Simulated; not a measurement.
# Pd2SiSbLu, r2SCAN: a self-consistent calculation at fixed positions

Program: an electronic-structure code (development build), plane waves with its own PAW datasets. The cell is a crystal's, with a point defect. It was generated, and needn't be a real material.

## Input

Lengths are in Å, energies in eV and positions fractional. Keys for the starting density, mixing and convergence are left out.

```yaml
crystal:
  lattice:
    - [-0.00993, 4.203909, -0.026074]
    - [4.249419, -0.00993, -0.011142]
    - [2.133164, 2.128394, -5.085177]
  atoms:
    - { symbol: Pd, position: [0.765305, 0.291599, 0.470221] }
    - { symbol: Pd, position: [0.232744, 0.684874, 0.510049] }
    - { symbol: Si, position: [0.362819, 0.378669, 0.263813] }
    - { symbol: Sb, position: [0.659985, 0.644574, 0.737574] }
    - { symbol: Lu, position: [0.944809, 0.98657, 0.01901] }
kpoints:
  mp_grid: { grid: [5, 5, 4], shift: [0.5, 0.0, 0.0] }
magnetization:
  spin_polarized: false
scf:
  occupations: { method: fermi_dirac }
  lower_state_search: "off"
hamiltonian:
  pseudopotentials: { kind: paw }
  xc: r2scan
basis:
  ecutwfc: 500
```

## Result

- Free energy: -35855.7049 eV per cell, -7171.1410 eV per atom (its zero depends on the PAW datasets)
- Energy extrapolated to zero smearing: -35855.6807 eV per cell
- Valence electrons: 80
- k-points at the start of the run: 51
- Spin: not polarised

Electrons near each atom are the smooth valence density's integral over a sphere (radii in Å: Pd 1.40, Si 1.40, Sb 1.40, Lu 1.40). The spheres may overlap, only waves up to 11 Å⁻¹ are summed, and the values aren't ionic charges.

| Atom | Electrons |
|---|---|
| Pd 1 | 17.80 |
| Pd 2 | 17.92 |
| Si 3 | 3.86 |
| Sb 4 | 13.69 |
| Lu 5 | 22.76 |

Long-wave Fourier components of the smooth valence density, as its integral over the cell times exp(-iG·r), in electrons:

| h k l | d, Å | Re | Im |
|---|---|---|---|
| 0 0 1 | 5.066 | -10.3 | 5.04 |
| 0 1 1 | 3.926 | 16.1 | -5.64 |
| 0 1 0 | 3.911 | 2.35 | 8.10 |
| 1 0 1 | 3.900 | 9.73 | -0.59 |
| 1 0 0 | 3.866 | 14.2 | 14.2 |
| 1 -1 0 | 2.996 | 3.70 | 5.27 |
| 1 1 1 | 2.981 | 3.86 | -0.29 |
| 0 1 2 | 2.651 | 20.3 | -7.87 |
| 1 0 2 | 2.649 | 18.4 | -4.25 |
| 0 1 -1 | 2.637 | 31.8 | 7.25 |
| 1 0 -1 | 2.617 | 16.8 | 10.7 |
| 1 -1 1 | 2.584 | 34.6 | 9.27 |
| 1 1 2 | 2.584 | 36.3 | 14.1 |
| 1 -1 -1 | 2.573 | 33.0 | -3.87 |

This state isn't known to be the ground state.
